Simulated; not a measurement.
# Cu2Sc2O4, r2SCAN +U: a self-consistent calculation at fixed positions

Program: an electronic-structure code (development build), plane waves with its own PAW datasets. The cell matches entry 4000163 of the Crystallography Open Database, at 1.006 times its volume per atom.

## Input

Lengths are in Å, energies in eV and positions fractional. Keys for the starting density, mixing and convergence are left out.

```yaml
crystal:
  lattice:
    - [3.22514408, 0.0, 0.0]
    - [-1.61257204, 2.79305753, 0.0]
    - [0.0, 0.0, 11.42612167]
  atoms:
    - { symbol: Cu, position: [0.3333, 0.6667, 0.25] }
    - { symbol: Cu, position: [0.6666, 0.3333, 0.75] }
    - { symbol: Sc, position: [0.0, 0.0, 0.0] }
    - { symbol: Sc, position: [0.0, 0.0, 0.5] }
    - { symbol: O, position: [0.3333, 0.6667, 0.08955] }
    - { symbol: O, position: [0.6666, 0.3333, 0.58955] }
    - { symbol: O, position: [0.3333, 0.6667, 0.41045] }
    - { symbol: O, position: [0.6667, 0.3334, 0.91045] }
kpoints:
  mp_grid: { grid: [6, 6, 2], shift: [0.0, 0.0, 0.5] }
magnetization:
  spin_polarized: false
scf:
  occupations: { method: gaussian, width: 0.0408 }
hamiltonian:
  pseudopotentials: { kind: paw }
  xc: r2scan
  hubbard:
    projectors: all-electron-ortho-atomic
    sites: [{ species: Cu, l: d, u_eff: 4.93 }]
basis:
  ecutwfc: 500
```

## Result

- Free energy: -19827.0582 eV per cell, -2478.3823 eV per atom (its zero depends on the PAW datasets)
- Energy extrapolated to zero smearing: -19827.0582 eV per cell
- Valence electrons: 84
- k-points at the start of the run: 36
- Spin: not polarised

Electrons near each atom are the smooth valence density's integral over a sphere (radii in Å: Cu 1.40, Sc 1.40, O 0.95). The spheres may overlap, only waves up to 11 Å⁻¹ are summed, and the values aren't ionic charges.

| Atom | Electrons |
|---|---|
| Cu 1 | 19.04 |
| Cu 2 | 19.04 |
| Sc 3 | 9.89 |
| Sc 4 | 9.89 |
| O 5 | 5.80 |
| O 6 | 5.80 |
| O 7 | 5.80 |
| O 8 | 5.80 |

Eigenvalues of the Hubbard occupation matrices (for one spin):

- Cu 1 3d: 0.89 1.00 1.00 1.00 1.00
- Cu 2 3d: 0.89 1.00 1.00 1.00 1.00

Long-wave Fourier components of the smooth valence density, as its integral over the cell times exp(-iG·r), in electrons:

| h k l | d, Å | Re | Im |
|---|---|---|---|
| 0 0 2 | 5.713 | -7.18 | 0.00 |
| 0 0 4 | 2.857 | 29.7 | 0.00 |
| 0 1 0 | 2.793 | -11.0 | 0.00 |
| 1 0 0 | 2.793 | -11.0 | -0.01 |
| 1 -1 0 | 2.793 | -11.0 | -0.01 |
| 0 1 1 | 2.713 | 31.9 | 0.00 |
| 0 1 -1 | 2.713 | -31.9 | 0.00 |
| 1 0 1 | 2.713 | -31.9 | -0.01 |
| 1 0 -1 | 2.713 | 31.9 | 0.01 |
| 1 -1 1 | 2.713 | 31.9 | 0.01 |
| 1 -1 -1 | 2.713 | -31.9 | -0.01 |
| 0 1 2 | 2.509 | 20.6 | 0.00 |
| 0 1 -2 | 2.509 | 20.6 | 0.00 |
| 1 0 2 | 2.509 | 20.6 | 0.01 |

This state isn't known to be the ground state.
